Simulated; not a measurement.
# Mg2Co3S2, r2SCAN: a self-consistent calculation at fixed positions

Program: an electronic-structure code (development build), plane waves with its own PAW datasets. The cell is a known structure type with other elements put in, at an estimated volume. It was generated, and needn't be a real material.

## Input

Lengths are in Å, energies in eV and positions fractional. Keys for the starting density, mixing and convergence are left out.

```yaml
crystal:
  lattice:
    - [0.0, -2.886503, 4.146012]
    - [2.444946, -1.534308, -4.146012]
    - [2.774244, 1.534308, 4.146012]
  atoms:
    - { symbol: Mg, position: [0.0, 0.0, 0.0] }
    - { symbol: Co, position: [0.0, 0.5, 0.5] }
    - { symbol: Co, position: [0.5, 0.0, 0.5] }
    - { symbol: Co, position: [0.0, 0.0, 0.5] }
    - { symbol: S, position: [0.721, 0.279, 0.837] }
    - { symbol: S, position: [0.279, 0.721, 0.163] }
    - { symbol: Mg, position: [0.5, 0.5, 0.5] }
kpoints:
  mp_grid: { grid: [4, 4, 4], shift: [0.0, 0.0, 0.0] }
magnetization:
  spin_polarized: false
scf:
  occupations: { method: gaussian, width: 0.1352 }
  lower_state_search: "off"
hamiltonian:
  pseudopotentials: { kind: paw }
  xc: r2scan
basis:
  ecutwfc: 500
```

## Result

- Free energy: -21060.8128 eV per cell, -3008.6875 eV per atom (its zero depends on the PAW datasets)
- Energy extrapolated to zero smearing: -21060.7848 eV per cell
- Valence electrons: 83
- k-points at the start of the run: 13
- Spin: not polarised

Electrons near each atom are the smooth valence density's integral over a sphere (radii in Å: Mg 1.40, Co 1.39, S 1.32). The spheres may overlap, only waves up to 11 Å⁻¹ are summed, and the values aren't ionic charges.

| Atom | Electrons |
|---|---|
| Mg 1 | 9.10 |
| Co 2 | 17.56 |
| Co 3 | 17.56 |
| Co 4 | 17.56 |
| S 5 | 5.94 |
| S 6 | 5.94 |
| Mg 7 | 9.23 |

Long-wave Fourier components of the smooth valence density, as its integral over the cell times exp(-iG·r), in electrons:

| h k l | d, Å | Re | Im |
|---|---|---|---|
| 0 0 1 | 4.328 | -39.7 | 0.00 |
| 1 -1 1 | 4.146 | 13.0 | 0.00 |
| 0 1 0 | 4.146 | 13.0 | 0.00 |
| 1 0 0 | 4.146 | 13.0 | 0.00 |
| 1 -1 0 | 3.628 | -4.73 | 0.00 |
| 0 1 -1 | 3.628 | -4.73 | 0.00 |
| 1 0 1 | 3.628 | -4.73 | 0.00 |
| 0 1 1 | 2.607 | 4.47 | 0.00 |
| 1 0 -1 | 2.607 | 4.47 | 0.00 |
| 1 -1 2 | 2.607 | 4.47 | 0.00 |
| 1 -2 1 | 2.526 | 5.22 | 0.00 |
| 2 -1 1 | 2.526 | 5.22 | 0.00 |
| 1 1 0 | 2.526 | 5.22 | 0.00 |
| 1 0 2 | 2.233 | 8.33 | 0.00 |

This state isn't known to be the ground state.
